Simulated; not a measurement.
# Cr2Ce2S4O2, PBEsol +U: a self-consistent calculation at fixed positions

Program: an electronic-structure code (development build), plane waves with its own PAW datasets. The cell is strained, with displaced atoms. It was generated, and needn't be a real material.

## Input

Lengths are in Å, energies in eV and positions fractional. Keys for the starting density, mixing and convergence are left out.

```yaml
crystal:
  lattice:
    - [-0.00388, 0.001069, 3.676981]
    - [0.00609, -7.896117, -0.002306]
    - [5.71028, 0.003099, 1.832456]
  atoms:
    - { symbol: Cr, position: [0.505948, 0.49798, 0.986305], spin: 3.0 }
    - { symbol: Cr, position: [0.996166, 0.002655, 0.003108], spin: -3.0 }
    - { symbol: Ce, position: [0.260071, 0.789095, 0.477852], spin: 1.0 }
    - { symbol: Ce, position: [0.735695, 0.207077, 0.531934], spin: -1.0 }
    - { symbol: S, position: [0.541548, 0.801453, 0.915883] }
    - { symbol: S, position: [0.455374, 0.200658, 0.093191] }
    - { symbol: O, position: [0.816691, 0.935082, 0.336803] }
    - { symbol: O, position: [0.17692, 0.068429, 0.66272] }
    - { symbol: S, position: [0.857201, 0.533378, 0.272913] }
    - { symbol: S, position: [0.122132, 0.469283, 0.736826] }
kpoints:
  mp_grid: { grid: [5, 3, 3], shift: [0.5, 0.5, 0.0] }
magnetization:
  spin_polarized: true
scf:
  occupations: { method: fermi_dirac, width: 0.1096 }
hamiltonian:
  pseudopotentials: { kind: paw }
  xc: pbesol
  hubbard:
    projectors: all-electron-ortho-atomic
    sites:
      - { species: Ce, l: f, u_eff: 4.22 }
      - { species: Cr, l: d, u_eff: 4.05 }
    double_counting: amf
basis:
  ecutwfc: 420
```

## Result

- Free energy: -24348.5427 eV per cell, -2434.8543 eV per atom (its zero depends on the PAW datasets)
- Energy extrapolated to zero smearing: -24348.5420 eV per cell
- Valence electrons: 88
- k-points at the start of the run: 23
- Spin: collinear
- Total spin moment of the cell: about 0.0 μB

Electrons near each atom are the smooth valence density's integral over a sphere (radii in Å: Cr 1.40, Ce 1.40, S 1.32, O 0.95). The spheres may overlap, only waves up to 11 Å⁻¹ are summed, and the values aren't ionic charges. The spin moments are the program's own, from other spheres that don't overlap.

| Atom | Electrons | Spin moment, μB |
|---|---|---|
| Cr 1 | 13.43 | 0.68 |
| Cr 2 | 13.49 | -0.65 |
| Ce 3 | 9.41 | 0.90 |
| Ce 4 | 9.45 | -0.89 |
| S 5 | 5.41 | -0.01 |
| S 6 | 5.41 | -0.01 |
| O 7 | 5.72 | -0.04 |
| O 8 | 5.73 | -0.03 |
| S 9 | 5.39 | 0.03 |
| S 10 | 5.48 | 0.03 |

Long-wave Fourier components of the smooth valence density, as its integral over the cell times exp(-iG·r), in electrons:

| h k l | d, Å | Re | Im |
|---|---|---|---|
| 0 1 0 | 7.896 | 8.56 | -0.37 |
| 0 0 1 | 5.712 | 8.11 | 1.13 |
| 0 1 1 | 4.629 | -2.07 | -1.52 |
| 0 1 -1 | 4.627 | -9.45 | 0.83 |
| 0 2 0 | 3.948 | 17.7 | -0.55 |
| 1 0 0 | 3.502 | 1.39 | 0.94 |
| 1 0 1 | 3.498 | 2.39 | -0.05 |
| 0 2 1 | 3.248 | 23.0 | 0.84 |
| 0 2 -1 | 3.247 | 17.8 | -0.07 |
| 1 -1 0 | 3.202 | 13.0 | -0.11 |
| 1 1 0 | 3.201 | 21.2 | -0.20 |
| 1 -1 1 | 3.199 | 22.5 | 0.14 |
| 1 1 1 | 3.198 | 14.0 | 0.54 |
| 0 0 2 | 2.856 | 19.3 | 0.87 |

This state isn't known to be the ground state. An open f shell has many self-consistent states, and a run often ends in a higher one.
